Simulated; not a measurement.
# Os2YSi2, r2SCAN: a self-consistent calculation at fixed positions

Program: an electronic-structure code (development build), plane waves with its own PAW datasets. The cell is a known structure type with other elements put in, then strained and with its atoms displaced. It was generated, and needn't be a real material.

## Input

Lengths are in Å, energies in eV and positions fractional. Keys for the starting density, mixing and convergence are left out.

```yaml
crystal:
  lattice:
    - [-0.006789, 4.173948, -0.002682]
    - [4.160198, -0.006789, 0.008651]
    - [2.066652, 2.086695, -4.865454]
  atoms:
    - { symbol: Os, position: [0.790683, 0.273664, 0.486255] }
    - { symbol: Os, position: [0.262547, 0.73741, 0.497717] }
    - { symbol: "Y", position: [0.044826, 0.971911, 0.989741] }
    - { symbol: Si, position: [0.375131, 0.380031, 0.218542] }
    - { symbol: Si, position: [0.619101, 0.611007, 0.761516] }
kpoints:
  mp_grid: { grid: [5, 5, 4], shift: [0.5, 0.5, 0.0] }
magnetization:
  spin_polarized: false
scf:
  occupations: { method: gaussian, width: 0.1884 }
  lower_state_search: "off"
hamiltonian:
  pseudopotentials: { kind: paw }
  xc: r2scan
basis:
  ecutwfc: 500
```

## Result

- Free energy: -27936.2027 eV per cell, -5587.2405 eV per atom (its zero depends on the PAW datasets)
- Energy extrapolated to zero smearing: -27936.1806 eV per cell
- Valence electrons: 51
- k-points at the start of the run: 51
- Spin: not polarised

Electrons near each atom are the smooth valence density's integral over a sphere (radii in Å: Os 1.40, Y 1.40, Si 1.40). The spheres may overlap, only waves up to 11 Å⁻¹ are summed, and the values aren't ionic charges.

| Atom | Electrons |
|---|---|
| Os 1 | 15.07 |
| Os 2 | 15.03 |
| Y 3 | 8.86 |
| Si 4 | 4.09 |
| Si 5 | 4.08 |

Long-wave Fourier components of the smooth valence density, as its integral over the cell times exp(-iG·r), in electrons:

| h k l | d, Å | Re | Im |
|---|---|---|---|
| 0 0 1 | 4.868 | -17.0 | -0.74 |
| 1 0 1 | 3.838 | 2.45 | -1.56 |
| 1 0 0 | 3.834 | 5.73 | -2.25 |
| 0 1 0 | 3.831 | 1.22 | 1.20 |
| 0 1 1 | 3.820 | 5.42 | 1.38 |
| 1 -1 0 | 2.951 | -11.1 | 0.09 |
| 1 1 1 | 2.942 | -10.3 | 2.76 |
| 0 1 -1 | 2.564 | 7.19 | 0.26 |
| 1 0 2 | 2.564 | 5.06 | -0.57 |
| 1 0 -1 | 2.561 | 2.85 | -1.05 |
| 0 1 2 | 2.554 | 4.05 | 1.32 |
| 1 -1 1 | 2.528 | 18.8 | -2.81 |
| 1 1 0 | 2.520 | 18.4 | -3.37 |
| 1 -1 -1 | 2.519 | 18.2 | -4.77 |

This state isn't known to be the ground state.
